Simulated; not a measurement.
# Fe2V4O8, PBE: a self-consistent calculation at fixed positions

Program: an electronic-structure code (development build), plane waves with its own PAW datasets. The cell is strained, with displaced atoms. It was generated, and needn't be a real material.

## Input

Lengths are in Å, energies in eV and positions fractional. Keys for the starting density, mixing and convergence are left out.

```yaml
crystal:
  lattice:
    - [-0.080908, 4.127119, 4.293732]
    - [4.079359, -0.021816, 4.23464]
    - [4.10684, 4.095506, -0.049296]
  atoms:
    - { symbol: Fe, position: [0.012244, 0.012921, 0.975428] }
    - { symbol: Fe, position: [0.233668, 0.260893, 0.23488] }
    - { symbol: V, position: [0.623608, 0.605232, 0.632713] }
    - { symbol: V, position: [0.119098, 0.629136, 0.619145] }
    - { symbol: V, position: [0.620711, 0.602418, 0.142418] }
    - { symbol: V, position: [0.627876, 0.128648, 0.625953] }
    - { symbol: O, position: [0.36583, 0.398459, 0.382607] }
    - { symbol: O, position: [0.423191, 0.825314, 0.889491] }
    - { symbol: O, position: [0.402349, 0.378148, 0.827387] }
    - { symbol: O, position: [0.838564, 0.400599, 0.878323] }
    - { symbol: O, position: [0.861533, 0.387573, 0.367795] }
    - { symbol: O, position: [0.877592, 0.893727, 0.851168] }
    - { symbol: O, position: [0.406794, 0.845832, 0.35732] }
    - { symbol: O, position: [0.869226, 0.849145, 0.412154] }
kpoints:
  mp_grid: { grid: [4, 4, 4], shift: [0.0, 0.5, 0.5] }
magnetization:
  spin_polarized: false
scf:
  occupations: { method: fermi_dirac }
  lower_state_search: "off"
hamiltonian:
  pseudopotentials: { kind: paw }
  xc: pbe
basis:
  ecutwfc: 420
```

## Result

- Free energy: -25152.6541 eV per cell, -1796.6182 eV per atom (its zero depends on the PAW datasets)
- Energy extrapolated to zero smearing: -25152.3374 eV per cell
- Valence electrons: 132
- k-points at the start of the run: 32
- Spin: not polarised

Electrons near each atom are the smooth valence density's integral over a sphere (radii in Å: Fe 1.40, V 1.40, O 0.95). The spheres may overlap, only waves up to 11 Å⁻¹ are summed, and the values aren't ionic charges.

| Atom | Electrons |
|---|---|
| Fe 1 | 16.17 |
| Fe 2 | 16.09 |
| V 3 | 13.14 |
| V 4 | 12.85 |
| V 5 | 13.38 |
| V 6 | 12.89 |
| O 7 | 5.74 |
| O 8 | 5.76 |
| O 9 | 5.80 |
| O 10 | 5.79 |
| O 11 | 5.79 |
| O 12 | 5.74 |
| O 13 | 5.72 |
| O 14 | 5.72 |

Long-wave Fourier components of the smooth valence density, as the integral over the cell of the density times exp(-iG·r), in electrons:

| h k l | d, Å | Re | Im |
|---|---|---|---|
| 1 0 0 | 4.892 | -3.11 | 4.18 |
| 0 0 1 | 4.841 | -2.65 | 4.35 |
| 0 1 0 | 4.802 | -7.75 | 1.39 |
| 1 1 1 | 4.767 | -4.92 | -2.94 |
| 1 1 0 | 4.288 | 4.69 | -2.55 |
| 0 1 1 | 4.132 | 2.32 | 0.94 |
| 1 0 1 | 4.122 | -3.36 | -1.22 |
| 1 0 -1 | 3.014 | 22.9 | -2.23 |
| 2 1 1 | 2.975 | 22.6 | 2.30 |
| 0 1 -1 | 2.969 | 22.3 | -5.95 |
| 1 2 1 | 2.938 | 22.8 | 3.27 |
| 1 -1 0 | 2.937 | 23.6 | 1.46 |
| 1 1 2 | 2.900 | 22.4 | 4.72 |
| 2 1 0 | 2.591 | 17.8 | 21.9 |

This state isn't known to be the ground state. Spin polarisation was switched off, and a magnetic state may lie much lower.
